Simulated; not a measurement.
# V2Cl6, r2SCAN: a self-consistent calculation at fixed positions

Program: an electronic-structure code (development build), plane waves with its own PAW datasets. The cell is a slab in vacuum. It was generated, and needn't be a real material.

## Input

Lengths are in Å, energies in eV and positions fractional. Keys for the starting density, mixing and convergence are left out.

```yaml
crystal:
  lattice:
    - [6.005182, 0.0, 0.0]
    - [3.101757, 5.236268, 0.0]
    - [0.0, 0.0, 21.80571117]
  atoms:
    - { symbol: V, position: [0.292023, 0.270614, 0.41342151], spin: 2.0 }
    - { symbol: V, position: [0.649311, 0.615469, 0.38980614], spin: 2.0 }
    - { symbol: Cl, position: [0.972236, 0.320532, 0.47676212], spin: 0.0 }
    - { symbol: Cl, position: [0.652772, 0.940012, 0.45998548], spin: 0.0 }
    - { symbol: Cl, position: [0.284948, 0.660555, 0.46464118], spin: 0.0 }
    - { symbol: Cl, position: [0.609311, 0.330142, 0.59926133], spin: 0.0 }
    - { symbol: Cl, position: [0.000194, 0.596699, 0.61019387], spin: 0.0 }
    - { symbol: Cl, position: [0.297227, 0.940774, 0.60711067], spin: 0.0 }
kpoints:
  mp_grid: { grid: [4, 4, 1], shift: [0.0, 0.0, 0.0] }
magnetization:
  spin_polarized: true
scf:
  occupations: { method: fermi_dirac }
hamiltonian:
  pseudopotentials: { kind: paw }
  xc: r2scan
efield:
  axis: 3
  dipole_correction: true
basis:
  ecutwfc: 500
```

## Result

- Free energy: -12335.1358 eV per cell, -1541.8920 eV per atom (its zero depends on the PAW datasets)
- Energy extrapolated to zero smearing: -12335.0524 eV per cell
- Valence electrons: 68
- k-points at the start of the run: 10
- Spin: collinear
- Total spin moment of the cell: about 4.0 μB

Electrons near each atom are the smooth valence density's integral over a sphere (radii in Å: V 1.40, Cl 1.28). The spheres may overlap, only waves up to 11 Å⁻¹ are summed, and the values aren't ionic charges. The spin moments are the program's own, from other spheres that don't overlap.

| Atom | Electrons | Spin moment, μB |
|---|---|---|
| V 1 | 11.89 | 2.24 |
| V 2 | 11.60 | 2.67 |
| Cl 3 | 6.20 | -0.04 |
| Cl 4 | 6.22 | -0.02 |
| Cl 5 | 6.14 | -0.02 |
| Cl 6 | 5.86 | -0.85 |
| Cl 7 | 5.85 | -0.88 |
| Cl 8 | 5.85 | -0.87 |

Long-wave Fourier components of the smooth valence density, as the integral over the cell of the density times exp(-iG·r), in electrons:

| h k l | d, Å | Re | Im |
|---|---|---|---|
| 0 0 1 | 21.806 | -57.5 | -6.15 |
| 0 0 2 | 10.903 | 31.1 | 11.7 |
| 0 0 3 | 7.269 | -1.31 | -15.8 |
| 0 0 4 | 5.451 | -19.7 | 17.6 |
| 1 1 0 | 5.252 | -10.9 | -7.30 |
| 0 1 0 | 5.236 | -11.7 | -1.41 |
| 1 0 0 | 5.167 | -8.37 | -3.44 |
| 1 1 1 | 5.106 | 5.00 | 11.8 |
| 1 1 -1 | 5.106 | 13.1 | -1.00 |
| 0 1 1 | 5.091 | 8.65 | 6.21 |
| 0 1 -1 | 5.091 | 9.74 | -2.42 |
| 1 0 1 | 5.027 | 7.98 | 9.05 |
| 1 0 -1 | 5.027 | 5.11 | -2.21 |
| 1 1 2 | 4.731 | 1.19 | -11.5 |

This state isn't known to be the ground state.
